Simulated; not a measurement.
# Cr2O2Br2, a composed functional: a self-consistent calculation at fixed positions

Program: an electronic-structure code (development build), plane waves with its own PAW datasets. The cell matches entry 1534386 of the Crystallography Open Database, at 0.990 times its volume per atom.

## Input

Lengths are in Å, energies in eV and positions fractional. Keys for the starting density, mixing and convergence are left out.

```yaml
crystal:
  lattice:
    - [3.850115, 0.0, 0.0]
    - [0.0, 3.221219, 0.0]
    - [0.0, 0.0, 8.332114]
  atoms:
    - { symbol: Cr, position: [0.25, 0.25, 0.102], spin: 3.0 }
    - { symbol: Cr, position: [0.75, 0.75, 0.898], spin: 3.0 }
    - { symbol: O, position: [0.25, 0.75, 0.965] }
    - { symbol: O, position: [0.75, 0.25, 0.035] }
    - { symbol: Br, position: [0.25, 0.75, 0.32] }
    - { symbol: Br, position: [0.75, 0.25, 0.68] }
kpoints:
  mp_grid: { grid: [3, 3, 1], shift: [0, 0, 0] }
magnetization:
  spin_polarized: true
scf:
  occupations: { method: methfessel_paxton, width: 0.0217 }
hamiltonian:
  pseudopotentials: { kind: paw }
  xc: { exchange: pbe, correlation: pbe, exx: { coeff: 0.329 } }
basis:
  ecutwfc: 420
```

## Result

The hybrid ran on the mesh above. Its free energy and density were then corrected to a 5×6×2 mesh, by adding the change that a PBE run showed between the two meshes.

- Free energy: -13464.6843 eV per cell, -2244.1140 eV per atom (its zero depends on the PAW datasets)
- Valence electrons: 54
- k-points at the start of the run: 4
- Spin: collinear
- Total spin moment of the cell: about 6.0 μB

Electrons near each atom are the smooth valence density's integral over a sphere (radii in Å: Cr 1.40, O 0.95, Br 1.40). The spheres may overlap, only waves up to 11 Å⁻¹ are summed, and the values aren't ionic charges. The spin moments are the program's own, from other spheres that don't overlap.

| Atom | Electrons | Spin moment, μB |
|---|---|---|
| Cr 1 | 13.82 | 2.48 |
| Cr 2 | 13.82 | 2.48 |
| O 3 | 5.84 | 0.01 |
| O 4 | 5.84 | 0.01 |
| Br 5 | 6.23 | -0.02 |
| Br 6 | 6.23 | -0.02 |

Long-wave Fourier components of the smooth valence density, as its integral over the cell times exp(-iG·r), in electrons:

| h k l | d, Å | Re | Im |
|---|---|---|---|
| 0 0 1 | 8.332 | 26.9 | 0.00 |
| 0 0 2 | 4.166 | 9.90 | 0.00 |
| 1 0 1 | 3.495 | -16.5 | 0.00 |
| 1 0 -1 | 3.495 | 16.5 | 0.00 |
| 0 1 1 | 3.005 | -7.76 | 0.00 |
| 0 1 -1 | 3.005 | 7.76 | 0.00 |
| 1 0 2 | 2.828 | -9.57 | 0.00 |
| 1 0 -2 | 2.828 | 9.57 | 0.00 |
| 0 0 3 | 2.777 | 5.47 | 0.00 |
| 0 1 2 | 2.548 | -22.3 | 0.00 |
| 0 1 -2 | 2.548 | 22.3 | 0.00 |
| 1 1 0 | 2.471 | -4.69 | 0.00 |
| 1 -1 0 | 2.471 | 4.69 | 0.00 |
| 1 1 1 | 2.369 | -6.48 | 0.00 |

This state isn't known to be the ground state.
